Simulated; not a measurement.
# Pb2Mg4, r2SCAN: a self-consistent calculation at fixed positions

Program: an electronic-structure code (development build), plane waves with its own PAW datasets. The cell is strained, with displaced atoms. It was generated, and needn't be a real material.

## Input

Lengths are in Å, energies in eV and positions fractional. Keys for the starting density, mixing and convergence are left out.

```yaml
crystal:
  lattice:
    - [-3.427626, 0.010857, 3.448165]
    - [3.425795, 0.0015, 3.446334]
    - [-0.009357, 6.847379, 0.012357]
  atoms:
    - { symbol: Pb, position: [0.966961, 0.972816, 0.003455] }
    - { symbol: Pb, position: [0.474357, 0.488337, 0.514159] }
    - { symbol: Mg, position: [0.987452, 0.496176, 0.255661] }
    - { symbol: Mg, position: [0.497134, 0.992749, 0.78073] }
    - { symbol: Mg, position: [0.968602, 0.469596, 0.724805] }
    - { symbol: Mg, position: [0.428458, 0.967708, 0.297354] }
kpoints:
  mp_grid: { grid: [4, 4, 3], shift: [0.0, 0.5, 0.5] }
magnetization:
  spin_polarized: false
scf:
  occupations: { method: fermi_dirac }
  lower_state_search: "off"
hamiltonian:
  pseudopotentials: { kind: paw }
  xc: r2scan
basis:
  ecutwfc: 500
```

## Result

- Free energy: -31548.0346 eV per cell, -5258.0058 eV per atom (its zero depends on the PAW datasets)
- Energy extrapolated to zero smearing: -31548.0241 eV per cell
- Valence electrons: 68
- k-points at the start of the run: 24
- Spin: not polarised

Electrons near each atom are the smooth valence density's integral over a sphere (radii in Å: Pb 1.40, Mg 1.40). The spheres may overlap, only waves up to 11 Å⁻¹ are summed, and the values aren't ionic charges.

| Atom | Electrons |
|---|---|
| Pb 1 | 12.26 |
| Pb 2 | 12.33 |
| Mg 3 | 8.80 |
| Mg 4 | 8.82 |
| Mg 5 | 8.82 |
| Mg 6 | 8.81 |

Long-wave Fourier components of the smooth valence density, as the integral over the cell of the density times exp(-iG·r), in electrons:

| h k l | d, Å | Re | Im |
|---|---|---|---|
| 0 0 1 | 6.847 | -2.57 | 0.95 |
| 1 0 0 | 4.862 | 0.56 | -1.00 |
| 0 1 0 | 4.859 | -0.16 | 1.34 |
| 1 0 1 | 3.973 | 14.2 | 2.03 |
| 0 1 1 | 3.964 | 22.4 | 1.71 |
| 0 1 -1 | 3.962 | 17.3 | 2.66 |
| 1 0 -1 | 3.956 | 21.8 | 6.46 |
| 1 1 0 | 3.447 | -11.3 | -3.39 |
| 1 -1 0 | 3.427 | -12.4 | -0.99 |
| 0 0 2 | 3.424 | -10.5 | 3.30 |
| 1 1 1 | 3.083 | -0.58 | 2.21 |
| 1 1 -1 | 3.075 | 3.13 | 3.20 |
| 1 -1 1 | 3.068 | -0.17 | 0.37 |
| 1 -1 -1 | 3.061 | 4.34 | -0.03 |

This state isn't known to be the ground state.
